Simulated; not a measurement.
# Ru2Te4, r2SCAN0: a self-consistent calculation at fixed positions

Program: an electronic-structure code (development build), plane waves with its own PAW datasets. The cell is a known structure type with other elements put in, then strained and with its atoms displaced. It was generated, and needn't be a real material.

## Input

Lengths are in Å, energies in eV and positions fractional. Keys for the starting density, mixing and convergence are left out.

```yaml
crystal:
  lattice:
    - [5.985422, 0.03988, 0.009746]
    - [0.03988, 6.046023, 0.016817]
    - [0.006662, 0.011495, 4.146144]
  atoms:
    - { symbol: Ru, position: [0.986582, 0.958987, 0.94172] }
    - { symbol: Ru, position: [0.505107, 0.513077, 0.563705] }
    - { symbol: Te, position: [0.330324, 0.366964, 0.017027] }
    - { symbol: Te, position: [0.149804, 0.809987, 0.453566] }
    - { symbol: Te, position: [0.714114, 0.674552, 0.977864] }
    - { symbol: Te, position: [0.794423, 0.229068, 0.507805] }
kpoints:
  mp_grid: { grid: [2, 2, 3], shift: [0, 0, 0] }
magnetization:
  spin_polarized: false
scf:
  occupations: { method: gaussian, width: 0.0152 }
hamiltonian:
  pseudopotentials: { kind: paw }
  xc: r2scan0
basis:
  ecutwfc: 500
```

## Result

The hybrid ran on the mesh above. Its free energy and density were then corrected to a 3×3×4 mesh, by adding the change that an r2SCAN run showed between the two meshes.

- Free energy: -39755.0858 eV per cell, -6625.8476 eV per atom (its zero depends on the PAW datasets)
- Valence electrons: 96
- k-points at the start of the run: 8
- Spin: not polarised

Electrons near each atom are the smooth valence density's integral over a sphere (radii in Å: Ru 1.40, Te 1.40). The spheres may overlap, only waves up to 11 Å⁻¹ are summed, and the values aren't ionic charges.

| Atom | Electrons |
|---|---|
| Ru 1 | 15.46 |
| Ru 2 | 15.76 |
| Te 3 | 14.27 |
| Te 4 | 14.26 |
| Te 5 | 14.38 |
| Te 6 | 14.18 |

Long-wave Fourier components of the smooth valence density, as its integral over the cell times exp(-iG·r), in electrons:

| h k l | d, Å | Re | Im |
|---|---|---|---|
| 0 1 0 | 6.046 | -8.99 | 5.85 |
| 1 0 0 | 5.985 | 2.08 | 5.05 |
| 1 1 0 | 4.282 | 34.2 | 7.61 |
| 1 -1 0 | 4.225 | 30.1 | -6.93 |
| 0 0 1 | 4.146 | 0.43 | 6.70 |
| 0 1 1 | 3.428 | 2.83 | 2.92 |
| 1 0 1 | 3.413 | -1.72 | -2.25 |
| 0 1 -1 | 3.410 | 3.21 | 5.75 |
| 1 0 -1 | 3.403 | 9.67 | 1.32 |
| 0 2 0 | 3.023 | -4.28 | 9.09 |
| 2 0 0 | 2.993 | -4.93 | 0.89 |
| 1 1 1 | 2.988 | -26.4 | 10.4 |
| 1 1 -1 | 2.969 | -29.8 | 1.78 |
| 1 -1 -1 | 2.962 | 32.4 | -6.91 |

This state isn't known to be the ground state.
